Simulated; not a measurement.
# Ir2Li2Sn8, PBE: a self-consistent calculation at fixed positions

Program: an electronic-structure code (development build), plane waves with its own PAW datasets. The cell is a slab in vacuum. It was generated, and needn't be a real material.

## Input

Lengths are in Å, energies in eV and positions fractional. Keys for the starting density, mixing and convergence are left out.

```yaml
crystal:
  lattice:
    - [9.111358, 0.0, 0.0]
    - [4.645741, -10.61331, 0.0]
    - [0.0, 0.0, 18.89339543]
  atoms:
    - { symbol: Ir, position: [0.733246, 0.423844, 0.45205505] }
    - { symbol: Ir, position: [0.20293, 0.440986, 0.45688992] }
    - { symbol: Li, position: [0.996218, 0.898736, 0.4629554] }
    - { symbol: Li, position: [0.450696, 0.936326, 0.44989266] }
    - { symbol: Sn, position: [0.182813, 0.186728, 0.47481412] }
    - { symbol: Sn, position: [0.230217, 0.928349, 0.53277537] }
    - { symbol: Sn, position: [0.863062, 0.20437, 0.47688654] }
    - { symbol: Sn, position: [0.663225, 0.094744, 0.51540663] }
    - { symbol: Sn, position: [0.918618, 0.421783, 0.55010734] }
    - { symbol: Sn, position: [0.001751, 0.658174, 0.45302359] }
    - { symbol: Sn, position: [0.359626, 0.5898, 0.51634466] }
    - { symbol: Sn, position: [0.690639, 0.671679, 0.48175191] }
kpoints:
  mp_grid: { grid: [2, 2, 1], shift: [0.0, 0.5, 0.0] }
magnetization:
  spin_polarized: false
scf:
  occupations: { method: cold, width: 0.0991 }
  lower_state_search: "off"
hamiltonian:
  pseudopotentials: { kind: paw }
  xc: pbe
efield:
  axis: 3
  dipole_correction: true
basis:
  ecutwfc: 420
```

## Result

- Free energy: -72463.1844 eV per cell, -6038.5987 eV per atom (its zero depends on the PAW datasets)
- Energy extrapolated to zero smearing: -72463.1862 eV per cell
- Valence electrons: 152
- k-points at the start of the run: 2
- Spin: not polarised

Electrons near each atom are the smooth valence density's integral over a sphere (radii in Å: Ir 1.40, Li 1.40, Sn 1.40). The spheres may overlap, only waves up to 11 Å⁻¹ are summed, and the values aren't ionic charges.

| Atom | Electrons |
|---|---|
| Ir 1 | 15.96 |
| Ir 2 | 15.73 |
| Li 3 | 2.55 |
| Li 4 | 2.50 |
| Sn 5 | 12.14 |
| Sn 6 | 12.11 |
| Sn 7 | 12.47 |
| Sn 8 | 12.08 |
| Sn 9 | 12.22 |
| Sn 10 | 12.32 |
| Sn 11 | 11.98 |
| Sn 12 | 12.16 |

Long-wave Fourier components of the smooth valence density, as its integral over the cell times exp(-iG·r), in electrons:

| h k l | d, Å | Re | Im |
|---|---|---|---|
| 0 0 1 | 18.893 | -146 | -10.9 |
| 0 1 0 | 10.613 | -29.5 | -13.7 |
| 0 0 2 | 9.447 | 128 | 20.1 |
| 0 1 1 | 9.253 | 25.9 | 20.4 |
| 0 1 -1 | 9.253 | 29.0 | 5.87 |
| 1 1 0 | 8.398 | -0.35 | -19.3 |
| 1 0 0 | 8.347 | 22.9 | 4.30 |
| 1 1 1 | 7.674 | 2.79 | 21.6 |
| 1 1 -1 | 7.674 | -3.04 | 15.1 |
| 1 0 1 | 7.635 | -19.4 | -7.52 |
| 1 0 -1 | 7.635 | -23.2 | -0.58 |
| 0 1 2 | 7.056 | -18.8 | -24.9 |
| 0 1 -2 | 7.056 | -24.9 | 1.92 |
| 0 0 3 | 6.298 | -104 | -26.4 |

This state isn't known to be the ground state.
